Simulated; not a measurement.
# Ru3LuSi2, a composed functional: a self-consistent calculation at fixed positions

Program: an electronic-structure code (development build), plane waves with its own PAW datasets. The cell is a known structure type with other elements put in, at an estimated volume. It was generated, and needn't be a real material.

## Input

Lengths are in Å, energies in eV and positions fractional. Keys for the starting density, mixing and convergence are left out.

```yaml
crystal:
  lattice:
    - [2.92704, 5.069779, 0.0]
    - [-2.92704, 5.069779, 0.0]
    - [0.0, 0.0, 3.246167]
  atoms:
    - { symbol: Ru, position: [0.5, 0.5, 0.5] }
    - { symbol: Ru, position: [0.5, 0.0, 0.5] }
    - { symbol: Ru, position: [0.0, 0.5, 0.5] }
    - { symbol: Lu, position: [0.0, 0.0, 0.0] }
    - { symbol: Si, position: [0.3333, 0.3334, 0.0] }
    - { symbol: Si, position: [0.6666, 0.6667, 0.0] }
kpoints:
  mp_grid: { grid: [4, 4, 6], shift: [0.0, 0.0, 0.5] }
magnetization:
  spin_polarized: false
scf:
  occupations: { method: fermi_dirac, width: 0.0124 }
  lower_state_search: "off"
hamiltonian:
  pseudopotentials: { kind: paw }
  xc: { exchange: rpbe, correlation: vwn5 }
basis:
  ecutwfc: 420
```

## Result

- Free energy: -33943.6783 eV per cell, -5657.2797 eV per atom (its zero depends on the PAW datasets)
- Energy extrapolated to zero smearing: -33943.6770 eV per cell
- Valence electrons: 81
- k-points at the start of the run: 21
- Spin: not polarised

Electrons near each atom are the smooth valence density's integral over a sphere (radii in Å: Ru 1.40, Lu 1.40, Si 1.40). The spheres may overlap, only waves up to 11 Å⁻¹ are summed, and the values aren't ionic charges.

| Atom | Electrons |
|---|---|
| Ru 1 | 15.53 |
| Ru 2 | 15.53 |
| Ru 3 | 15.53 |
| Lu 4 | 22.73 |
| Si 5 | 4.34 |
| Si 6 | 4.34 |

Long-wave Fourier components of the smooth valence density, as the integral over the cell of the density times exp(-iG·r), in electrons:

| h k l | d, Å | Re | Im |
|---|---|---|---|
| 0 1 0 | 5.070 | 5.46 | 0.00 |
| 1 0 0 | 5.070 | 5.46 | 0.00 |
| 1 1 0 | 5.070 | 5.46 | 0.00 |
| 0 0 1 | 3.246 | -10.7 | 0.00 |
| 1 -1 0 | 2.927 | 9.28 | 0.00 |
| 1 2 0 | 2.927 | 9.28 | 0.00 |
| 2 1 0 | 2.927 | 9.28 | 0.00 |
| 0 1 1 | 2.734 | 24.2 | 0.00 |
| 0 1 -1 | 2.734 | 24.2 | 0.00 |
| 1 0 1 | 2.734 | 24.2 | 0.00 |
| 1 0 -1 | 2.734 | 24.2 | 0.00 |
| 1 1 1 | 2.734 | 24.2 | 0.00 |
| 1 1 -1 | 2.734 | 24.2 | 0.00 |
| 0 2 0 | 2.535 | 39.1 | 0.00 |

This state isn't known to be the ground state.
